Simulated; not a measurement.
# NbNi3, PBE with spin-orbit coupling: a self-consistent calculation at fixed positions

Program: an electronic-structure code (development build), plane waves with its own PAW datasets. The cell matches entry 1521755 of the Crystallography Open Database, at 1.049 times its volume per atom.

## Input

Lengths are in Å, energies in eV and positions fractional. Keys for the starting density, mixing and convergence are left out.

```yaml
crystal:
  lattice:
    - [-1.83903202, 1.83903202, 3.76442742]
    - [1.83903202, -1.83903202, 3.76442742]
    - [1.83903202, 1.83903202, -3.76442742]
  atoms:
    - { symbol: Nb, position: [0.0, 0.0, 0.0], spin: 1, spin_axis: [0.40193, 0.40193, -0.82274] }
    - { symbol: Ni, position: [0.5, 0.5, 0.0], spin: 2, spin_axis: [0.40193, 0.40193, -0.82274] }
    - { symbol: Ni, position: [0.75, 0.25, 0.5], spin: 2, spin_axis: [0.40193, 0.40193, -0.82274] }
    - { symbol: Ni, position: [0.25, 0.75, 0.5], spin: 2, spin_axis: [0.40193, 0.40193, -0.82274] }
kpoints:
  mp_grid: { grid: [5, 5, 7], shift: [0.5, 0.5, 0.0] }
magnetization:
  noncollinear: true
  spin_orbit: true
scf:
  occupations: { method: fermi_dirac }
hamiltonian:
  pseudopotentials: { kind: paw_fr }
  xc: pbe
basis:
  ecutwfc: 420
```

## Result

- Free energy: -22074.6199 eV per cell, -5518.6550 eV per atom (its zero depends on the PAW datasets)
- Energy extrapolated to zero smearing: -22074.5865 eV per cell
- Valence electrons: 67
- k-points at the start of the run: 54
- Spin: spinor wavefunctions, with every site's spin moment under 0.01 μB

Electrons near each atom are the smooth valence density's integral over a sphere (radii in Å: Nb 1.40, Ni 1.38). The spheres may overlap, only waves up to 11 Å⁻¹ are summed, and the values aren't ionic charges.

| Atom | Electrons |
|---|---|
| Nb 1 | 11.46 |
| Ni 2 | 17.88 |
| Ni 3 | 17.90 |
| Ni 4 | 17.90 |

Long-wave Fourier components of the smooth valence density, as the integral over the cell of the density times exp(-iG·r), in electrons:

| h k l | d, Å | Re | Im |
|---|---|---|---|
| 1 1 -1 | 3.764 | -6.58 | 0.00 |
| 1 0 -1 | 3.305 | -6.77 | 0.00 |
| 0 1 0 | 3.305 | -6.77 | 0.00 |
| 0 1 -1 | 3.305 | -6.77 | 0.00 |
| 1 0 0 | 3.305 | -6.77 | 0.00 |
| 0 0 1 | 2.601 | -6.96 | 0.00 |
| 1 -1 0 | 2.601 | -6.96 | 0.00 |
| 1 1 -2 | 2.140 | 37.2 | 0.00 |
| 2 0 -1 | 2.140 | 37.2 | 0.00 |
| 0 2 -1 | 2.140 | 37.2 | 0.00 |
| 1 1 0 | 2.140 | 37.2 | 0.00 |
| 1 2 -2 | 2.073 | -6.80 | 0.00 |
| 1 2 -1 | 2.073 | -6.81 | 0.00 |
| 2 1 -2 | 2.073 | -6.80 | 0.00 |

This state isn't known to be the ground state.
